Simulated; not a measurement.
# PBO4, a composed functional: a self-consistent calculation at fixed positions

Program: an electronic-structure code (development build), plane waves with its own PAW datasets. The cell is strained, with displaced atoms. It was generated, and needn't be a real material.

## Input

Lengths are in Å, energies in eV and positions fractional. Keys for the starting density, mixing and convergence are left out.

```yaml
crystal:
  lattice:
    - [0.001467, 4.342442, 0.005421]
    - [4.33908, 0.001467, -0.034653]
    - [2.196831, 2.1678, -3.326333]
  atoms:
    - { symbol: P, position: [0.99339, 0.998145, 0.001324] }
    - { symbol: B, position: [0.747878, 0.259955, 0.486534] }
    - { symbol: O, position: [0.39096, 0.324549, 0.7283] }
    - { symbol: O, position: [0.735338, 0.07224, 0.314258] }
    - { symbol: O, position: [0.864649, 0.987941, 0.736175] }
    - { symbol: O, position: [0.053353, 0.605054, 0.264092] }
kpoints:
  mp_grid: { grid: [3, 3, 3], shift: [0, 0, 0] }
magnetization:
  spin_polarized: false
scf:
  occupations: { method: fermi_dirac }
hamiltonian:
  pseudopotentials: { kind: paw }
  xc:
    exchange: pbe
    correlation: pbe
    exx: { coeff: 0.387, omega: 0.184 }
basis:
  ecutwfc: 420
```

## Result

The hybrid ran on the mesh above. Its free energy and density were then corrected to a 5×5×5 mesh, by adding the change that a PBE run showed between the two meshes.

- Free energy: -3184.0709 eV per cell, -530.6785 eV per atom (its zero depends on the PAW datasets)
- Valence electrons: 32
- k-points at the start of the run: 14
- Spin: not polarised

Electrons near each atom are the smooth valence density's integral over a sphere (radii in Å: P 1.39, B 1.15, O 0.95). The spheres may overlap, only waves up to 11 Å⁻¹ are summed, and the values aren't ionic charges.

| Atom | Electrons |
|---|---|
| P 1 | 8.56 |
| B 2 | 4.94 |
| O 3 | 5.90 |
| O 4 | 6.15 |
| O 5 | 6.03 |
| O 6 | 5.93 |

Long-wave Fourier components of the smooth valence density, as its integral over the cell times exp(-iG·r), in electrons:

| h k l | d, Å | Re | Im |
|---|---|---|---|
| 0 1 1 | 3.656 | 5.53 | 5.07 |
| 1 0 0 | 3.636 | 5.65 | 5.36 |
| 1 0 1 | 3.627 | 4.44 | -7.83 |
| 0 1 0 | 3.603 | 5.14 | -4.53 |
| 0 0 1 | 3.311 | -2.83 | 0.21 |
| 1 1 1 | 3.070 | -0.43 | -0.16 |
| 1 -1 0 | 3.068 | 1.15 | 3.77 |
| 1 -1 -1 | 2.265 | 0.97 | -12.0 |
| 1 1 2 | 2.262 | -0.70 | -10.9 |
| 1 1 0 | 2.241 | 1.93 | 12.6 |
| 1 -1 1 | 2.236 | 2.16 | 9.79 |
| 2 0 1 | 2.171 | -7.16 | 0.41 |
| 0 2 1 | 2.169 | -8.75 | -0.54 |
| 0 1 2 | 1.980 | -1.02 | 2.55 |

This state isn't known to be the ground state.
